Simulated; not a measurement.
# B2K4Na2P4, PBE: a self-consistent calculation at fixed positions

Program: an electronic-structure code (development build), plane waves with its own PAW datasets. The cell is a crystal's, with a point defect. It was generated, and needn't be a real material.

## Input

Lengths are in Å, energies in eV and positions fractional. Keys for the starting density, mixing and convergence are left out.

```yaml
crystal:
  lattice:
    - [0.177856, 4.912164, -0.115424]
    - [6.053892, -2.232808, -0.052428]
    - [0.208431, 2.693086, -10.241607]
  atoms:
    - { symbol: B, position: [0.477077, 0.024928, 0.007305] }
    - { symbol: K, position: [0.385762, 0.474771, 0.873458] }
    - { symbol: Na, position: [0.743646, 0.539618, 0.132008] }
    - { symbol: P, position: [0.486145, 0.304396, 0.364942] }
    - { symbol: P, position: [0.520175, 0.679974, 0.643129] }
    - { symbol: Na, position: [0.005862, 0.847099, 0.815611] }
    - { symbol: K, position: [0.995705, 0.136415, 0.162722] }
    - { symbol: B, position: [0.497375, 0.512698, 0.519924] }
    - { symbol: P, position: [0.349261, 0.795208, 0.090343] }
    - { symbol: P, position: [0.677097, 0.221067, 0.905667] }
    - { symbol: K, position: [0.197432, 0.736609, 0.412592] }
    - { symbol: K, position: [0.791553, 0.211455, 0.575247] }
kpoints:
  mp_grid: { grid: [4, 3, 2], shift: [0.0, 0.0, 0.5] }
magnetization:
  spin_polarized: false
scf:
  occupations: { method: gaussian, width: 0.0851 }
  lower_state_search: "off"
hamiltonian:
  pseudopotentials: { kind: paw }
  xc: pbe
basis:
  ecutwfc: 420
```

## Result

- Free energy: -12459.4705 eV per cell, -1038.2892 eV per atom (its zero depends on the PAW datasets)
- Energy extrapolated to zero smearing: -12459.4705 eV per cell
- Valence electrons: 80
- k-points at the start of the run: 12
- Spin: not polarised

Electrons near each atom are the smooth valence density's integral over a sphere (radii in Å: B 1.15, K 1.40, Na 1.40, P 1.39). The spheres may overlap, only waves up to 11 Å⁻¹ are summed, and the values aren't ionic charges.

| Atom | Electrons |
|---|---|
| B 1 | 3.63 |
| K 2 | 8.05 |
| Na 3 | 8.32 |
| P 4 | 4.42 |
| P 5 | 4.92 |
| Na 6 | 8.14 |
| K 7 | 7.87 |
| B 8 | 3.00 |
| P 9 | 4.97 |
| P 10 | 5.05 |
| K 11 | 7.86 |
| K 12 | 7.86 |

Long-wave Fourier components of the smooth valence density, as the integral over the cell of the density times exp(-iG·r), in electrons:

| h k l | d, Å | Re | Im |
|---|---|---|---|
| 0 0 1 | 10.172 | 6.74 | 0.19 |
| 0 1 0 | 6.129 | -5.90 | 1.43 |
| 0 1 1 | 5.314 | -1.60 | 1.02 |
| 0 1 -1 | 5.188 | 3.77 | -0.85 |
| 0 0 2 | 5.086 | 4.26 | -1.29 |
| 1 0 1 | 4.601 | -0.18 | -1.03 |
| 1 0 0 | 4.495 | -1.73 | 3.32 |
| 1 -1 1 | 4.367 | 4.88 | -0.31 |
| 1 -1 0 | 4.311 | 0.64 | -3.87 |
| 0 1 2 | 3.967 | -7.56 | -4.05 |
| 1 0 2 | 3.943 | 8.04 | -3.11 |
| 0 1 -2 | 3.863 | 3.31 | -2.13 |
| 1 -1 2 | 3.769 | -4.61 | 3.90 |
| 1 0 -1 | 3.752 | 0.81 | 3.65 |

This state isn't known to be the ground state.
